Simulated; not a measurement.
# F6TiRb2K, r2SCAN0: a self-consistent calculation at fixed positions

Program: an electronic-structure code (development build), plane waves with its own PAW datasets. The cell is strained, with displaced atoms. It was generated, and needn't be a real material.

## Input

Lengths are in Å, energies in eV and positions fractional. Keys for the starting density, mixing and convergence are left out.

```yaml
crystal:
  lattice:
    - [0.027002, 4.359071, 4.27444]
    - [4.385259, 0.057251, 4.24419]
    - [4.441784, 4.385347, 0.000726]
  atoms:
    - { symbol: F, position: [0.810575, 0.207786, 0.195813] }
    - { symbol: F, position: [0.209546, 0.771163, 0.250222] }
    - { symbol: F, position: [0.235441, 0.798036, 0.740868] }
    - { symbol: F, position: [0.798814, 0.184916, 0.797862] }
    - { symbol: F, position: [0.201762, 0.235315, 0.794175] }
    - { symbol: F, position: [0.771662, 0.805244, 0.214447] }
    - { symbol: Ti, position: [0.006444, 0.00399, 0.997425] }
    - { symbol: Rb, position: [0.244557, 0.250091, 0.241462] }
    - { symbol: Rb, position: [0.743798, 0.734003, 0.76537] }
    - { symbol: K, position: [0.481645, 0.507825, 0.498904] }
kpoints:
  mp_grid: { grid: [2, 2, 2], shift: [0, 0, 0] }
magnetization:
  spin_polarized: false
scf:
  occupations: { method: fermi_dirac, width: 0.0121 }
hamiltonian:
  pseudopotentials: { kind: paw }
  xc: r2scan0
basis:
  ecutwfc: 500
```

## Result

The hybrid ran on the mesh above. Its free energy and density were then corrected to a 4×4×4 mesh, by adding the change that an r2SCAN run showed between the two meshes.

- Free energy: -15470.6015 eV per cell, -1547.0601 eV per atom (its zero depends on the PAW datasets)
- Valence electrons: 81
- k-points at the start of the run: 8
- Spin: not polarised

Electrons near each atom are the smooth valence density's integral over a sphere (radii in Å: F 0.96, Ti 1.40, Rb 1.40, K 1.40). The spheres may overlap, only waves up to 11 Å⁻¹ are summed, and the values aren't ionic charges.

| Atom | Electrons |
|---|---|
| F 1 | 6.85 |
| F 2 | 6.80 |
| F 3 | 6.78 |
| F 4 | 6.85 |
| F 5 | 6.84 |
| F 6 | 6.82 |
| Ti 7 | 12.86 |
| Rb 8 | 7.45 |
| Rb 9 | 7.45 |
| K 10 | 8.00 |

Long-wave Fourier components of the smooth valence density, as the integral over the cell of the density times exp(-iG·r), in electrons:

| h k l | d, Å | Re | Im |
|---|---|---|---|
| 1 1 1 | 5.035 | 9.21 | -1.13 |
| 0 0 1 | 5.034 | 10.4 | 0.06 |
| 1 0 0 | 4.995 | 12.0 | -1.54 |
| 0 1 0 | 4.948 | 11.8 | 0.22 |
| 0 1 1 | 4.399 | 17.5 | -4.93 |
| 1 0 1 | 4.343 | 17.6 | 3.85 |
| 1 1 0 | 4.259 | 17.5 | -1.30 |
| 1 1 2 | 3.121 | 11.5 | -1.02 |
| 1 0 -1 | 3.071 | 12.3 | 4.45 |
| 1 -1 0 | 3.062 | 12.7 | 5.77 |
| 2 1 1 | 3.052 | 11.6 | 0.46 |
| 1 2 1 | 3.049 | 11.9 | 3.55 |
| 0 1 -1 | 3.030 | 11.8 | -4.30 |
| 0 1 2 | 2.659 | -0.73 | -2.45 |

This state isn't known to be the ground state.
